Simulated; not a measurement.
# SmBr3Rb, r2SCAN +U: a self-consistent calculation at fixed positions

Program: an electronic-structure code (development build), plane waves with its own PAW datasets. The cell is a known structure type with other elements put in, at an estimated volume. It was generated, and needn't be a real material.

## Input

Lengths are in Å, energies in eV and positions fractional. Keys for the starting density, mixing and convergence are left out.

```yaml
crystal:
  lattice:
    - [6.20783993, 0.0, 0.0]
    - [0.0, 6.20783993, 0.0]
    - [0.0, 0.0, 6.20783993]
  atoms:
    - { symbol: Sm, position: [0.0, 0.0, 0.0], spin: 6.0 }
    - { symbol: Br, position: [0.5, 0.0, 0.0] }
    - { symbol: Br, position: [0.0, 0.5, 0.0] }
    - { symbol: Br, position: [0.0, 0.0, 0.5] }
    - { symbol: Rb, position: [0.5, 0.5, 0.5] }
kpoints:
  mp_grid: { grid: [3, 3, 3], shift: [0.0, 0.0, 0.0] }
magnetization:
  spin_polarized: true
scf:
  occupations: { method: fermi_dirac }
hamiltonian:
  pseudopotentials: { kind: paw }
  xc: r2scan
  hubbard:
    projectors: all-electron-ortho-atomic
    sites: [{ species: Sm, l: f, u_eff: 3.31 }]
basis:
  ecutwfc: 500
```

## Result

- Free energy: -19925.1087 eV per cell, -3985.0217 eV per atom (its zero depends on the PAW datasets)
- Energy extrapolated to zero smearing: -19925.1086 eV per cell
- Valence electrons: 46
- k-points at the start of the run: 14 (the crystal's symmetry wasn't imposed)
- Spin: collinear
- Total spin moment of the cell: about 6.0 μB

Electrons near each atom are the smooth valence density's integral over a sphere (radii in Å: Sm 1.40, Br 1.40, Rb 1.40). The spheres may overlap, only waves up to 11 Å⁻¹ are summed, and the values aren't ionic charges. The spin moments are the program's own, from other spheres that don't overlap.

| Atom | Electrons | Spin moment, μB |
|---|---|---|
| Sm 1 | 13.73 | 5.93 |
| Br 2 | 6.11 | -0.02 |
| Br 3 | 6.11 | -0.02 |
| Br 4 | 6.11 | -0.02 |
| Rb 5 | 7.41 | 0.00 |

Eigenvalues of the Hubbard occupation matrices (spin up; spin down):

- Sm 1 4f: 0.00 0.99 0.99 1.00 1.00 1.00 1.00; 0.00 0.00 0.00 0.00 0.00 0.00 0.00

Long-wave Fourier components of the smooth valence density, as its integral over the cell times exp(-iG·r), in electrons:

| h k l | d, Å | Re | Im |
|---|---|---|---|
| 0 0 1 | 6.208 | 12.1 | 0.00 |
| 0 1 0 | 6.208 | 12.1 | 0.00 |
| 1 0 0 | 6.208 | 12.1 | 0.00 |
| 0 1 1 | 4.390 | 12.6 | 0.00 |
| 0 1 -1 | 4.390 | 12.6 | 0.00 |
| 1 0 1 | 4.390 | 12.6 | 0.00 |
| 1 0 -1 | 4.390 | 12.6 | 0.00 |
| 1 1 0 | 4.390 | 12.6 | 0.00 |
| 1 -1 0 | 4.390 | 12.6 | 0.00 |
| 1 1 1 | 3.584 | -6.35 | 0.00 |
| 1 1 -1 | 3.584 | -6.34 | 0.00 |
| 1 -1 1 | 3.584 | -6.34 | 0.00 |
| 1 -1 -1 | 3.584 | -6.34 | 0.00 |
| 0 0 2 | 3.104 | 22.8 | 0.00 |

This state isn't known to be the ground state. An open f shell has many self-consistent states, and a run often ends in a higher one.
